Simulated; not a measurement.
# NH3, r2SCAN: a self-consistent calculation at fixed positions

Program: an electronic-structure code (development build), plane waves with its own PAW datasets. The system is an isolated atom, molecule or cluster in a periodic box.

## Input

Lengths are in Å, energies in eV and positions fractional. Keys for the starting density, mixing and convergence are left out.

```yaml
crystal:
  lattice:
    - [12.890911, 0.0, 0.0]
    - [0.0, 13.092899, 0.0]
    - [0.0, 0.0, 12.417026]
  atoms:
    - { symbol: "N", position: [0.502809536, 0.488970056, 0.474972565] }
    - { symbol: H, position: [0.552593852, 0.440503877, 0.506060728] }
    - { symbol: H, position: [0.447406148, 0.498864082, 0.535518993] }
    - { symbol: H, position: [0.53894466, 0.559496123, 0.464481007] }
kpoints:
  mp_grid: { grid: [1, 1, 1], shift: [0.0, 0.0, 0.0] }
magnetization:
  spin_polarized: false
scf:
  occupations: { method: gaussian, width: 0.1447 }
  lower_state_search: "off"
hamiltonian:
  pseudopotentials: { kind: paw }
  xc: r2scan
basis:
  ecutwfc: 500
```

## Result

- Free energy: -433.5831 eV per cell, -108.3958 eV per atom (its zero depends on the PAW datasets)
- Energy extrapolated to zero smearing: -433.5831 eV per cell
- Valence electrons: 8
- k-points at the start of the run: 1
- Spin: not polarised

Electrons near each atom are the smooth valence density's integral over a sphere (radii in Å: N 1.02, H 0.66). The spheres may overlap, only waves up to 11 Å⁻¹ are summed, and the values aren't ionic charges.

| Atom | Electrons |
|---|---|
| N 1 | 5.44 |
| H 2 | 1.04 |
| H 3 | 0.92 |
| H 4 | 0.92 |

Long-wave Fourier components of the smooth valence density, as its integral over the cell times exp(-iG·r), in electrons:

| h k l | d, Å | Re | Im |
|---|---|---|---|
| 0 1 0 | 13.093 | -7.70 | -0.39 |
| 1 0 0 | 12.891 | -7.70 | 0.27 |
| 0 0 1 | 12.417 | -7.66 | -0.85 |
| 1 1 0 | 9.186 | 7.42 | 0.14 |
| 1 -1 0 | 9.186 | 7.39 | -0.61 |
| 0 1 1 | 9.010 | 7.35 | 1.20 |
| 0 1 -1 | 9.010 | 7.38 | -0.44 |
| 1 0 1 | 8.943 | 7.44 | 0.57 |
| 1 0 -1 | 8.943 | 7.30 | -1.10 |
| 1 1 1 | 7.385 | -7.17 | -0.92 |
| 1 1 -1 | 7.385 | -7.06 | 0.65 |
| 1 -1 1 | 7.385 | -7.16 | -0.22 |
| 1 -1 -1 | 7.385 | -7.00 | 1.41 |
| 0 2 0 | 6.546 | 6.86 | 0.73 |

This state isn't known to be the ground state.
